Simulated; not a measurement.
# B6Ag4Li6, r2SCAN: a self-consistent calculation at fixed positions

Program: an electronic-structure code (development build), plane waves with its own PAW datasets. The cell is a known structure type with other elements put in, then strained and with its atoms displaced. It was generated, and needn't be a real material.

## Input

Lengths are in Å, energies in eV and positions fractional. Keys for the starting density, mixing and convergence are left out.

```yaml
crystal:
  lattice:
    - [5.49135, -0.055931, 0.103925]
    - [-0.055931, 5.4672, 0.092681]
    - [0.105796, 0.094349, 5.673749]
  atoms:
    - { symbol: B, position: [0.26697, 0.267268, 0.258095] }
    - { symbol: B, position: [0.269327, 0.283546, 0.755601] }
    - { symbol: B, position: [0.765319, 0.748308, 0.745204] }
    - { symbol: B, position: [0.712979, 0.692513, 0.261009] }
    - { symbol: Ag, position: [0.000682, 0.998118, 0.9756] }
    - { symbol: Ag, position: [0.51126, 0.967629, 0.489437] }
    - { symbol: Ag, position: [0.504864, 0.503539, 0.986617] }
    - { symbol: Ag, position: [0.025283, 0.485452, 0.503272] }
    - { symbol: Li, position: [0.0015, 0.021966, 0.522184] }
    - { symbol: Li, position: [0.498691, 0.024881, 0.034075] }
    - { symbol: Li, position: [0.488009, 0.498648, 0.494926] }
    - { symbol: Li, position: [0.972676, 0.47341, 0.036341] }
    - { symbol: B, position: [0.26298, 0.759195, 0.250379] }
    - { symbol: B, position: [0.742949, 0.267608, 0.748239] }
    - { symbol: Li, position: [0.729634, 0.23134, 0.228955] }
    - { symbol: Li, position: [0.265709, 0.770744, 0.733448] }
kpoints:
  mp_grid: { grid: [4, 4, 3], shift: [0.5, 0.5, 0.0] }
magnetization:
  spin_polarized: false
scf:
  occupations: { method: fermi_dirac }
  lower_state_search: "off"
hamiltonian:
  pseudopotentials: { kind: paw }
  xc: r2scan
basis:
  ecutwfc: 500
```

## Result

- Free energy: -32574.6935 eV per cell, -2035.9183 eV per atom (its zero depends on the PAW datasets)
- Energy extrapolated to zero smearing: -32574.6283 eV per cell
- Valence electrons: 112
- k-points at the start of the run: 24
- Spin: not polarised

Electrons near each atom are the smooth valence density's integral over a sphere (radii in Å: B 1.15, Ag 1.40, Li 1.40). The spheres may overlap, only waves up to 11 Å⁻¹ are summed, and the values aren't ionic charges.

| Atom | Electrons |
|---|---|
| B 1 | 2.50 |
| B 2 | 2.51 |
| B 3 | 2.47 |
| B 4 | 2.51 |
| Ag 5 | 18.33 |
| Ag 6 | 18.46 |
| Ag 7 | 18.59 |
| Ag 8 | 18.47 |
| Li 9 | 3.21 |
| Li 10 | 3.31 |
| Li 11 | 3.59 |
| Li 12 | 3.23 |
| B 13 | 2.46 |
| B 14 | 2.47 |
| Li 15 | 3.41 |
| Li 16 | 3.58 |

Long-wave Fourier components of the smooth valence density, as its integral over the cell times exp(-iG·r), in electrons:

| h k l | d, Å | Re | Im |
|---|---|---|---|
| 0 0 1 | 5.668 | -0.55 | 2.37 |
| 1 0 0 | 5.487 | -1.89 | -0.88 |
| 0 1 0 | 5.464 | -1.40 | 1.14 |
| 1 0 1 | 4.020 | 0.69 | 6.01 |
| 0 1 1 | 4.003 | -0.34 | -1.80 |
| 1 -1 0 | 3.914 | 0.44 | 6.69 |
| 1 0 -1 | 3.870 | -0.66 | -0.82 |
| 0 1 -1 | 3.868 | 1.03 | -2.48 |
| 1 1 0 | 3.831 | 1.23 | -2.37 |
| 1 1 1 | 3.251 | 44.9 | 4.86 |
| 1 -1 1 | 3.225 | 44.0 | -3.10 |
| 1 -1 -1 | 3.217 | 43.6 | -12.7 |
| 1 1 -1 | 3.102 | 44.4 | -4.37 |
| 0 0 2 | 2.834 | 43.6 | 4.23 |

This state isn't known to be the ground state.
